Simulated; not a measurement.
# Sb2Na6, a composed functional: a self-consistent calculation at fixed positions

Program: an electronic-structure code (development build), plane waves with its own PAW datasets. The cell is a known structure type with other elements put in, at an estimated volume, with no exact symmetry. It was generated, and needn't be a real material.

## Input

Lengths are in Å, energies in eV and positions fractional. Keys for the starting density, mixing and convergence are left out.

```yaml
crystal:
  lattice:
    - [5.2292544, -0.0789205, 0.02542319]
    - [-2.6829739, 4.66842825, 0.02458941]
    - [0.04508275, 0.07637928, 9.32898848]
  atoms:
    - { symbol: Sb, position: [0.349247, 0.703856, 0.24292] }
    - { symbol: Sb, position: [0.665962, 0.324125, 0.758293] }
    - { symbol: Na, position: [0.996205, 0.007865, 0.238689] }
    - { symbol: Na, position: [0.963837, 0.986418, 0.755244] }
    - { symbol: Na, position: [0.329806, 0.665511, 0.578471] }
    - { symbol: Na, position: [0.679111, 0.406886, 0.063789] }
    - { symbol: Na, position: [0.330036, 0.649591, 0.882383] }
    - { symbol: Na, position: [0.676187, 0.33773, 0.414584] }
kpoints:
  mp_grid: { grid: [4, 4, 2], shift: [0.0, 0.5, 0.0] }
magnetization:
  spin_polarized: false
scf:
  occupations: { method: fermi_dirac, width: 0.0368 }
  lower_state_search: "off"
hamiltonian:
  pseudopotentials: { kind: paw }
  xc:
    exchange: { pbe: { weight: 1.0, kappa: 0.638, mu: 0.2384 } }
    correlation: lyp
basis:
  ecutwfc: 420
```

## Result

- Free energy: -21916.8280 eV per cell, -2739.6035 eV per atom (its zero depends on the PAW datasets)
- Energy extrapolated to zero smearing: -21916.8280 eV per cell
- Valence electrons: 84
- k-points at the start of the run: 16
- Spin: not polarised

Electrons near each atom are the smooth valence density's integral over a sphere (radii in Å: Sb 1.40, Na 1.40). The spheres may overlap, only waves up to 11 Å⁻¹ are summed, and the values aren't ionic charges.

| Atom | Electrons |
|---|---|
| Sb 1 | 13.17 |
| Sb 2 | 13.22 |
| Na 3 | 8.34 |
| Na 4 | 8.34 |
| Na 5 | 8.28 |
| Na 6 | 8.31 |
| Na 7 | 8.30 |
| Na 8 | 8.26 |

Long-wave Fourier components of the smooth valence density, as its integral over the cell times exp(-iG·r), in electrons:

| h k l | d, Å | Re | Im |
|---|---|---|---|
| 0 0 1 | 9.328 | 1.58 | 2.06 |
| 0 0 2 | 4.664 | -25.2 | 2.08 |
| 0 1 0 | 4.627 | -12.3 | 3.06 |
| 1 -1 0 | 4.611 | -10.9 | 0.50 |
| 1 0 0 | 4.494 | -11.8 | 2.85 |
| 0 1 1 | 4.172 | 6.07 | -1.79 |
| 1 -1 1 | 4.135 | 7.76 | -2.84 |
| 1 -1 -1 | 4.132 | -0.60 | -1.18 |
| 0 1 -1 | 4.118 | -9.77 | 2.57 |
| 1 0 1 | 4.075 | -6.15 | 1.12 |
| 1 0 -1 | 4.023 | 7.21 | 1.98 |
| 0 1 2 | 3.312 | -11.3 | -3.44 |
| 1 -1 2 | 3.280 | -6.83 | -7.74 |
| 1 -1 -2 | 3.278 | -7.76 | -1.70 |

This state isn't known to be the ground state.
